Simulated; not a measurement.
# Zn6Ge3La2, LDA: a self-consistent calculation at fixed positions

Program: an electronic-structure code (development build), plane waves with its own PAW datasets. The cell is disordered. It was generated, and needn't be a real material.

## Input

Lengths are in Å, energies in eV and positions fractional. Keys for the starting density, mixing and convergence are left out.

```yaml
crystal:
  lattice:
    - [4.836617, 1.116348, 0.016579]
    - [-3.624407, 6.314917, -0.107495]
    - [0.124134, 0.346893, 6.83934]
  atoms:
    - { symbol: Zn, position: [0.532858, 0.363412, 0.393121] }
    - { symbol: Zn, position: [0.203256, 0.227293, 0.026285] }
    - { symbol: Zn, position: [0.288923, 0.021539, 0.305788] }
    - { symbol: Ge, position: [0.031392, 0.884087, 0.925468] }
    - { symbol: Ge, position: [0.70262, 0.227051, 0.094008] }
    - { symbol: Ge, position: [0.979085, 0.176523, 0.696202] }
    - { symbol: La, position: [0.196375, 0.602736, 0.197908] }
    - { symbol: La, position: [0.757915, 0.774359, 0.532809] }
    - { symbol: Zn, position: [0.547752, 0.917677, 0.909929] }
    - { symbol: Zn, position: [0.493424, 0.208901, 0.726213] }
    - { symbol: Zn, position: [0.650685, 0.522447, 0.913019] }
kpoints:
  mp_grid: { grid: [4, 3, 3], shift: [0.5, 0.0, 0.0] }
magnetization:
  spin_polarized: false
scf:
  occupations: { method: fermi_dirac }
  lower_state_search: "off"
hamiltonian:
  pseudopotentials: { kind: paw }
  xc: lda
basis:
  ecutwfc: 420
```

## Result

- Free energy: -44275.4192 eV per cell, -4025.0381 eV per atom (its zero depends on the PAW datasets)
- Energy extrapolated to zero smearing: -44275.3153 eV per cell
- Valence electrons: 136
- k-points at the start of the run: 18
- Spin: not polarised

Electrons near each atom are the smooth valence density's integral over a sphere (radii in Å: Zn 1.40, Ge 1.40, La 1.40). The spheres may overlap, only waves up to 11 Å⁻¹ are summed, and the values aren't ionic charges.

| Atom | Electrons |
|---|---|
| Zn 1 | 11.38 |
| Zn 2 | 11.67 |
| Zn 3 | 11.35 |
| Ge 4 | 13.09 |
| Ge 5 | 13.17 |
| Ge 6 | 12.95 |
| La 7 | 8.29 |
| La 8 | 8.26 |
| Zn 9 | 11.55 |
| Zn 10 | 11.53 |
| Zn 11 | 11.32 |

Long-wave Fourier components of the smooth valence density, as its integral over the cell times exp(-iG·r), in electrons:

| h k l | d, Å | Re | Im |
|---|---|---|---|
| 0 1 0 | 6.966 | 18.3 | -26.2 |
| 0 0 1 | 6.842 | 27.7 | 7.76 |
| 0 1 1 | 4.958 | 7.35 | 9.10 |
| 0 1 -1 | 4.808 | 5.29 | -11.1 |
| 1 0 0 | 4.747 | -12.9 | 4.16 |
| 1 -1 0 | 4.593 | 12.1 | -22.9 |
| 1 0 1 | 3.975 | -11.7 | 6.11 |
| 1 -1 1 | 3.846 | -13.7 | 12.9 |
| 1 0 -1 | 3.829 | 18.3 | -4.74 |
| 1 -1 -1 | 3.782 | 3.92 | -11.9 |
| 0 2 0 | 3.483 | -14.2 | 0.81 |
| 1 1 0 | 3.480 | 9.41 | -1.29 |
| 0 0 2 | 3.421 | 5.51 | 12.5 |
| 1 -2 0 | 3.304 | -0.25 | 1.02 |

This state isn't known to be the ground state.
